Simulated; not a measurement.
# Ca2W2F8, PBE: a self-consistent calculation at fixed positions

Program: an electronic-structure code (development build), plane waves with its own PAW datasets. The cell is a known structure type with other elements put in, then strained and with its atoms displaced. It was generated, and needn't be a real material.

## Input

Lengths are in Å, energies in eV and positions fractional. Keys for the starting density, mixing and convergence are left out.

```yaml
crystal:
  lattice:
    - [5.7e-05, 5.407864, 0.00205]
    - [5.397469, 5.7e-05, -0.003789]
    - [2.702872, 2.701737, -5.85677]
  atoms:
    - { symbol: Ca, position: [0.878112, 0.624227, 0.745586] }
    - { symbol: Ca, position: [0.129047, 0.375007, 0.251442] }
    - { symbol: W, position: [0.367923, 0.123163, 0.747518] }
    - { symbol: W, position: [0.624984, 0.869711, 0.250774] }
    - { symbol: F, position: [0.703752, 0.355105, 0.574768] }
    - { symbol: F, position: [0.865313, 0.723421, 0.075079] }
    - { symbol: F, position: [0.211594, 0.064161, 0.57688] }
    - { symbol: F, position: [0.556103, 0.201202, 0.077616] }
    - { symbol: F, position: [0.301828, 0.640523, 0.424495] }
    - { symbol: F, position: [0.136461, 0.275225, 0.921433] }
    - { symbol: F, position: [0.780297, 0.942883, 0.421216] }
    - { symbol: F, position: [0.447402, 0.793422, 0.922543] }
kpoints:
  mp_grid: { grid: [4, 4, 3], shift: [0.0, 0.0, 0.5] }
magnetization:
  spin_polarized: false
scf:
  occupations: { method: fermi_dirac }
  lower_state_search: "off"
hamiltonian:
  pseudopotentials: { kind: paw }
  xc: pbe
basis:
  ecutwfc: 420
```

## Result

- Free energy: -30865.9681 eV per cell, -2572.1640 eV per atom (its zero depends on the PAW datasets)
- Energy extrapolated to zero smearing: -30865.7989 eV per cell
- Valence electrons: 104
- k-points at the start of the run: 26
- Spin: not polarised

Electrons near each atom are the smooth valence density's integral over a sphere (radii in Å: Ca 1.40, W 1.40, F 0.96). The spheres may overlap, only waves up to 11 Å⁻¹ are summed, and the values aren't ionic charges.

| Atom | Electrons |
|---|---|
| Ca 1 | 8.38 |
| Ca 2 | 8.38 |
| W 3 | 13.67 |
| W 4 | 13.76 |
| F 5 | 6.81 |
| F 6 | 6.82 |
| F 7 | 6.84 |
| F 8 | 6.80 |
| F 9 | 6.84 |
| F 10 | 6.83 |
| F 11 | 6.81 |
| F 12 | 6.79 |

Long-wave Fourier components of the smooth valence density, as its integral over the cell times exp(-iG·r), in electrons:

| h k l | d, Å | Re | Im |
|---|---|---|---|
| 0 0 1 | 5.856 | -0.57 | 0.02 |
| 1 0 0 | 4.911 | -8.90 | -0.34 |
| 1 0 1 | 4.908 | 9.31 | 0.84 |
| 0 1 1 | 4.905 | 9.53 | 0.66 |
| 0 1 0 | 4.899 | 9.64 | 0.02 |
| 1 1 1 | 3.820 | 0.08 | 0.09 |
| 1 -1 0 | 3.820 | 1.24 | 0.62 |
| 1 -1 -1 | 3.202 | -27.4 | -0.12 |
| 1 1 2 | 3.200 | 29.1 | 0.73 |
| 1 1 0 | 3.199 | -27.7 | -0.50 |
| 1 -1 1 | 3.197 | 28.1 | -0.18 |
| 1 0 -1 | 3.167 | -10.9 | -0.71 |
| 0 1 2 | 3.165 | -10.4 | -0.32 |
| 1 0 2 | 3.164 | 9.77 | 0.28 |

This state isn't known to be the ground state.
